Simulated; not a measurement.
# Pd2Y, PBE: a self-consistent calculation at fixed positions

Program: an electronic-structure code (development build), plane waves with its own PAW datasets. The cell is a known structure type with other elements put in, then strained and with its atoms displaced. It was generated, and needn't be a real material.

## Input

Lengths are in Å, energies in eV and positions fractional. Keys for the starting density, mixing and convergence are left out.

```yaml
crystal:
  lattice:
    - [0.013593, 4.042879, -0.016523]
    - [4.088152, 0.013593, 0.023203]
    - [2.022619, 2.048356, -5.056575]
  atoms:
    - { symbol: Pd, position: [0.796396, 0.258867, 0.465548] }
    - { symbol: Pd, position: [0.196083, 0.732441, 0.493281] }
    - { symbol: "Y", position: [0.005833, 0.960484, 0.022924] }
kpoints:
  mp_grid: { grid: [5, 5, 4], shift: [0.5, 0.5, 0.0] }
magnetization:
  spin_polarized: false
scf:
  occupations: { method: fermi_dirac }
  lower_state_search: "off"
hamiltonian:
  pseudopotentials: { kind: paw }
  xc: pbe
basis:
  ecutwfc: 420
```

## Result

- Free energy: -17794.9452 eV per cell, -5931.6484 eV per atom (its zero depends on the PAW datasets)
- Energy extrapolated to zero smearing: -17794.9052 eV per cell
- Valence electrons: 47
- k-points at the start of the run: 51
- Spin: not polarised

Electrons near each atom are the smooth valence density's integral over a sphere (radii in Å: Pd 1.40, Y 1.40). The spheres may overlap, only waves up to 11 Å⁻¹ are summed, and the values aren't ionic charges.

| Atom | Electrons |
|---|---|
| Pd 1 | 17.14 |
| Pd 2 | 17.13 |
| Y 3 | 8.66 |

Long-wave Fourier components of the smooth valence density, as its integral over the cell times exp(-iG·r), in electrons:

| h k l | d, Å | Re | Im |
|---|---|---|---|
| 0 0 1 | 5.059 | -22.5 | -5.16 |
| 0 1 0 | 3.805 | 4.00 | 1.54 |
| 0 1 1 | 3.776 | 6.27 | 0.64 |
| 1 0 1 | 3.765 | 0.26 | -2.10 |
| 1 0 0 | 3.744 | 14.8 | -0.03 |
| 1 1 1 | 2.884 | -16.0 | -3.51 |
| 1 -1 0 | 2.865 | -16.9 | -1.34 |
| 0 1 -1 | 2.616 | 7.48 | 1.31 |
| 1 0 2 | 2.600 | 6.85 | -0.57 |
| 0 1 2 | 2.587 | 6.06 | 0.34 |
| 1 0 -1 | 2.580 | -3.63 | 1.34 |
| 0 0 2 | 2.530 | 22.7 | 3.82 |
| 1 1 0 | 2.508 | 22.3 | 1.76 |
| 1 -1 1 | 2.508 | 23.1 | 0.75 |

This state isn't known to be the ground state.
